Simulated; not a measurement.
# Rb2TeCl6, LDA with spin-orbit coupling: a self-consistent calculation at fixed positions

Program: an electronic-structure code (development build), plane waves with its own PAW datasets. The cell is a known structure type with other elements put in, at an estimated volume. It was generated, and needn't be a real material.

## Input

Lengths are in Å, energies in eV and positions fractional. Keys for the starting density, mixing and convergence are left out.

```yaml
crystal:
  lattice:
    - [0.0, 5.213918, 5.213918]
    - [5.213918, 0.0, 5.213918]
    - [5.213918, 5.213918, 0.0]
  atoms:
    - { symbol: Rb, position: [0.25, 0.25, 0.25] }
    - { symbol: Rb, position: [0.75, 0.75, 0.75] }
    - { symbol: Te, position: [0.0, 0.0, 0.0] }
    - { symbol: Cl, position: [0.76, 0.24, 0.24] }
    - { symbol: Cl, position: [0.24, 0.76, 0.24] }
    - { symbol: Cl, position: [0.24, 0.76, 0.76] }
    - { symbol: Cl, position: [0.76, 0.24, 0.76] }
    - { symbol: Cl, position: [0.24, 0.24, 0.76] }
    - { symbol: Cl, position: [0.76, 0.76, 0.24] }
kpoints:
  mp_grid: { grid: [3, 3, 3], shift: [0.0, 0.0, 0.0] }
magnetization:
  noncollinear: true
  spin_orbit: true
scf:
  occupations: { method: fermi_dirac }
hamiltonian:
  pseudopotentials: { kind: paw_fr }
  xc: lda
basis:
  ecutwfc: 420
```

## Result

- Free energy: -19447.8651 eV per cell, -2160.8739 eV per atom (its zero depends on the PAW datasets)
- Energy extrapolated to zero smearing: -19447.8651 eV per cell
- Valence electrons: 76
- k-points at the start of the run: 4
- Spin: spinor wavefunctions, with every site's spin moment under 0.01 μB

Electrons near each atom are the smooth valence density's integral over a sphere (radii in Å: Rb 1.40, Te 1.40, Cl 1.28). The spheres may overlap, only waves up to 11 Å⁻¹ are summed, and the values aren't ionic charges.

| Atom | Electrons |
|---|---|
| Rb 1 | 7.41 |
| Rb 2 | 7.41 |
| Te 3 | 13.98 |
| Cl 4 | 6.16 |
| Cl 5 | 6.16 |
| Cl 6 | 6.16 |
| Cl 7 | 6.16 |
| Cl 8 | 6.16 |
| Cl 9 | 6.16 |

Long-wave Fourier components of the smooth valence density, as its integral over the cell times exp(-iG·r), in electrons:

| h k l | d, Å | Re | Im |
|---|---|---|---|
| 0 0 1 | 6.021 | 15.6 | 0.00 |
| 0 1 0 | 6.021 | 15.6 | 0.00 |
| 1 0 0 | 6.021 | 15.6 | 0.00 |
| 1 1 1 | 6.021 | 15.6 | 0.00 |
| 0 1 1 | 5.214 | 10.9 | 0.00 |
| 1 0 1 | 5.214 | 10.9 | 0.00 |
| 1 1 0 | 5.214 | 10.9 | 0.00 |
| 0 1 -1 | 3.687 | 12.2 | 0.00 |
| 1 0 -1 | 3.687 | 12.2 | 0.00 |
| 1 1 2 | 3.687 | 12.2 | 0.00 |
| 1 2 1 | 3.687 | 12.2 | 0.00 |
| 1 -1 0 | 3.687 | 12.2 | 0.00 |
| 2 1 1 | 3.687 | 12.2 | 0.00 |
| 0 1 2 | 3.144 | 9.09 | 0.00 |

This state isn't known to be the ground state.
